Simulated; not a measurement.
# Te2F8, BLYP: a self-consistent calculation at fixed positions

Program: an electronic-structure code (development build), plane waves with its own PAW datasets. The cell is a known structure type with other elements put in, at an estimated volume. It was generated, and needn't be a real material.

## Input

Lengths are in Å, energies in eV and positions fractional. Keys for the starting density, mixing and convergence are left out.

```yaml
crystal:
  lattice:
    - [0.0, 5.109589, 3.143685]
    - [0.0, -5.109589, 3.143685]
    - [5.278, 0.0, -3.143685]
  atoms:
    - { symbol: Te, position: [0.0, 0.0, 0.0] }
    - { symbol: Te, position: [0.75, 0.25, 0.5] }
    - { symbol: F, position: [0.2787, 0.0055, 0.3182] }
    - { symbol: F, position: [0.6873, 0.9605, 0.6818] }
    - { symbol: F, position: [0.7105, 0.9373, 0.1818] }
    - { symbol: F, position: [0.7555, 0.5287, 0.8182] }
    - { symbol: F, position: [0.7701, 0.4919, 0.326] }
    - { symbol: F, position: [0.1659, 0.4441, 0.674] }
    - { symbol: F, position: [0.1941, 0.4159, 0.174] }
    - { symbol: F, position: [0.2419, 0.0201, 0.826] }
kpoints:
  mp_grid: { grid: [4, 4, 4], shift: [0.5, 0.5, 0.5] }
magnetization:
  spin_polarized: false
scf:
  occupations: { method: fermi_dirac }
  lower_state_search: "off"
hamiltonian:
  pseudopotentials: { kind: paw }
  xc: blyp
basis:
  ecutwfc: 420
```

## Result

- Free energy: -20478.1041 eV per cell, -2047.8104 eV per atom (its zero depends on the PAW datasets)
- Energy extrapolated to zero smearing: -20478.1041 eV per cell
- Valence electrons: 88
- k-points at the start of the run: 15
- Spin: not polarised

Electrons near each atom are the smooth valence density's integral over a sphere (radii in Å: Te 1.40, F 0.96). The spheres may overlap, only waves up to 11 Å⁻¹ are summed, and the values aren't ionic charges.

| Atom | Electrons |
|---|---|
| Te 1 | 13.89 |
| Te 2 | 13.89 |
| F 3 | 6.67 |
| F 4 | 6.67 |
| F 5 | 6.67 |
| F 6 | 6.67 |
| F 7 | 6.65 |
| F 8 | 6.65 |
| F 9 | 6.65 |
| F 10 | 6.65 |

Long-wave Fourier components of the smooth valence density, as its integral over the cell times exp(-iG·r), in electrons:

| h k l | d, Å | Re | Im |
|---|---|---|---|
| 0 1 0 | 4.776 | 12.6 | -13.6 |
| 0 1 -1 | 4.776 | 13.6 | 12.6 |
| 1 0 0 | 4.776 | 13.6 | 12.6 |
| 1 0 -1 | 4.776 | 12.6 | -13.6 |
| 1 -1 1 | 3.671 | 24.4 | 0.00 |
| 1 -1 -1 | 3.671 | 24.4 | 0.00 |
| 0 1 1 | 2.941 | 8.78 | 8.90 |
| 0 1 -2 | 2.941 | 8.90 | -8.78 |
| 1 0 1 | 2.941 | 8.90 | -8.78 |
| 1 0 -2 | 2.941 | 8.78 | 8.90 |
| 1 -2 0 | 2.881 | 8.26 | -8.43 |
| 1 -2 1 | 2.881 | 8.43 | 8.26 |
| 2 -1 0 | 2.881 | 8.43 | -8.26 |
| 2 -1 -1 | 2.881 | 8.26 | 8.43 |

This state isn't known to be the ground state.
